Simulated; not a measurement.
# Fe4S4, LDA with spin-orbit coupling: a self-consistent calculation at fixed positions

Program: an electronic-structure code (development build), plane waves with its own PAW datasets. The cell is a known structure type with other elements put in, at an estimated volume. It was generated, and needn't be a real material.

## Input

Lengths are in Å, energies in eV and positions fractional. Keys for the starting density, mixing and convergence are left out.

```yaml
crystal:
  lattice:
    - [0.0, 5.867848, 0.0]
    - [3.387804, 0.0, 0.0]
    - [0.0, 0.0, 5.646342]
  atoms:
    - { symbol: Fe, position: [0.0, 0.0, 0.0], spin: 4, spin_axis: [0.0, 0.0, 1.0] }
    - { symbol: Fe, position: [0.5, 0.5, 0.0], spin: 4, spin_axis: [0.0, 0.0, 1.0] }
    - { symbol: Fe, position: [0.0, 0.0, 0.5], spin: 4, spin_axis: [0.0, 0.0, 1.0] }
    - { symbol: Fe, position: [0.5, 0.5, 0.5], spin: 4, spin_axis: [0.0, 0.0, 1.0] }
    - { symbol: S, position: [0.333335, 0.999995, 0.25] }
    - { symbol: S, position: [0.833335, 0.499995, 0.25] }
    - { symbol: S, position: [0.166665, 0.499995, 0.75] }
    - { symbol: S, position: [0.666665, 0.999995, 0.75] }
kpoints:
  mp_grid: { grid: [3, 5, 3], shift: [0.5, 0.5, 0.5] }
magnetization:
  noncollinear: true
  spin_orbit: true
scf:
  occupations: { method: gaussian, width: 0.2451 }
hamiltonian:
  pseudopotentials: { kind: paw_fr }
  xc: lda
basis:
  ecutwfc: 420
```

## Result

- Free energy: -21160.9572 eV per cell, -2645.1197 eV per atom (its zero depends on the PAW datasets)
- Energy extrapolated to zero smearing: -21160.7937 eV per cell
- Valence electrons: 88
- k-points at the start of the run: 12
- Spin: spinor wavefunctions
- Total spin moment of the cell: about (0.0, 0.0, 7.9) μB

Electrons near each atom are the smooth valence density's integral over a sphere (radii in Å: Fe 1.40, S 1.32). The spheres may overlap, only waves up to 11 Å⁻¹ are summed, and the values aren't ionic charges. The spin moments are the program's own, under a smooth weight round each atom that overlaps its neighbours', so an atom can show some of a neighbour's spin and they needn't add up to the total.

| Atom | Electrons | Spin moment (x, y, z), μB |
|---|---|---|
| Fe 1 | 15.78 | 0.00, -0.01, 1.82 |
| Fe 2 | 15.78 | 0.00, -0.01, 1.82 |
| Fe 3 | 15.78 | 0.00, 0.01, 1.82 |
| Fe 4 | 15.78 | 0.00, 0.01, 1.82 |
| S 5 | 5.48 | 0.00, 0.00, 0.08 |
| S 6 | 5.48 | 0.00, 0.00, 0.08 |
| S 7 | 5.48 | 0.00, 0.00, 0.08 |
| S 8 | 5.48 | 0.00, 0.00, 0.08 |

Long-wave Fourier components of the smooth valence density, as its integral over the cell times exp(-iG·r), in electrons:

| h k l | d, Å | Re | Im |
|---|---|---|---|
| 1 1 0 | 2.934 | 40.2 | 0.00 |
| 1 -1 0 | 2.934 | 40.2 | 0.00 |
| 2 0 0 | 2.934 | 40.2 | 0.00 |
| 0 0 2 | 2.823 | 34.9 | 0.00 |
| 1 1 1 | 2.603 | -6.68 | 0.00 |
| 1 1 -1 | 2.603 | 6.68 | 0.00 |
| 1 -1 1 | 2.603 | -6.68 | 0.00 |
| 1 -1 -1 | 2.603 | 6.68 | 0.00 |
| 2 0 1 | 2.603 | 6.68 | 0.00 |
| 2 0 -1 | 2.603 | -6.68 | 0.00 |
| 1 1 2 | 2.034 | 35.8 | 0.00 |
| 1 1 -2 | 2.034 | 35.8 | 0.00 |
| 1 -1 2 | 2.034 | 35.8 | 0.00 |
| 1 -1 -2 | 2.034 | 35.8 | 0.00 |

A later search on this cell and these settings reached a state 22 meV per atom lower, so the state above isn't the ground state.
